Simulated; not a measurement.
# Gd3S3Br3, r2SCAN +U: a self-consistent calculation at fixed positions

Program: an electronic-structure code (development build), plane waves with its own PAW datasets. The cell is a known structure type with other elements put in, at an estimated volume. It was generated, and needn't be a real material.

## Input

Lengths are in Å, energies in eV and positions fractional. Keys for the starting density, mixing and convergence are left out.

```yaml
crystal:
  lattice:
    - [5.164357, 8.944923, 0.0]
    - [-5.164357, 8.944923, 0.0]
    - [0.0, 0.0, 4.020089]
  atoms:
    - { symbol: Gd, position: [0.814, 0.365, 0.5] }
    - { symbol: Gd, position: [0.365, 0.821, 0.5] }
    - { symbol: Gd, position: [0.821, 0.814, 0.5] }
    - { symbol: S, position: [0.184, 0.184, 0.5] }
    - { symbol: S, position: [0.184, 0.632, 0.5] }
    - { symbol: S, position: [0.632, 0.184, 0.5] }
    - { symbol: Br, position: [0.517, 0.981, 0.0] }
    - { symbol: Br, position: [0.981, 0.502, 0.0] }
    - { symbol: Br, position: [0.502, 0.517, 0.0] }
kpoints:
  mp_grid: { grid: [2, 2, 5], shift: [0.0, 0.0, 0.5] }
magnetization:
  spin_polarized: false
scf:
  occupations: { method: fermi_dirac }
hamiltonian:
  pseudopotentials: { kind: paw }
  xc: r2scan
  hubbard:
    projectors: all-electron-ortho-atomic
    sites: [{ species: Gd, l: f, u_eff: 2.65 }]
basis:
  ecutwfc: 500
```

## Result

- Free energy: -39116.4240 eV per cell, -4346.2693 eV per atom (its zero depends on the PAW datasets)
- Energy extrapolated to zero smearing: -39116.2336 eV per cell
- Valence electrons: 93
- k-points at the start of the run: 6
- Spin: not polarised

Electrons near each atom are the smooth valence density's integral over a sphere (radii in Å: Gd 1.40, S 1.32, Br 1.40). The spheres may overlap, only waves up to 11 Å⁻¹ are summed, and the values aren't ionic charges.

| Atom | Electrons |
|---|---|
| Gd 1 | 15.69 |
| Gd 2 | 15.69 |
| Gd 3 | 15.69 |
| S 4 | 4.94 |
| S 5 | 4.94 |
| S 6 | 4.94 |
| Br 7 | 6.00 |
| Br 8 | 6.00 |
| Br 9 | 6.00 |

Eigenvalues of the Hubbard occupation matrices (for one spin):

- Gd 1 4f: 0.00 0.00 0.00 0.96 0.98 0.98 0.99
- Gd 2 4f: 0.00 0.00 0.00 0.96 0.98 0.98 0.99
- Gd 3 4f: 0.00 0.00 0.00 0.96 0.98 0.98 0.99

Long-wave Fourier components of the smooth valence density, as its integral over the cell times exp(-iG·r), in electrons:

| h k l | d, Å | Re | Im |
|---|---|---|---|
| 0 1 0 | 8.945 | -3.05 | 12.9 |
| 1 0 0 | 8.945 | -3.05 | 12.9 |
| 1 1 0 | 8.945 | -3.05 | -12.9 |
| 1 -1 0 | 5.164 | -22.4 | -0.25 |
| 1 2 0 | 5.164 | -22.4 | -0.25 |
| 2 1 0 | 5.164 | -22.4 | 0.25 |
| 0 2 0 | 4.473 | -11.5 | 23.1 |
| 2 0 0 | 4.473 | -11.5 | 23.1 |
| 2 2 0 | 4.473 | -11.5 | -23.1 |
| 0 0 1 | 4.020 | -37.5 | 0.00 |
| 0 1 1 | 3.667 | -6.52 | -8.17 |
| 0 1 -1 | 3.667 | -6.52 | -8.17 |
| 1 0 1 | 3.667 | -6.52 | -8.17 |
| 1 0 -1 | 3.667 | -6.52 | -8.17 |

This state isn't known to be the ground state.
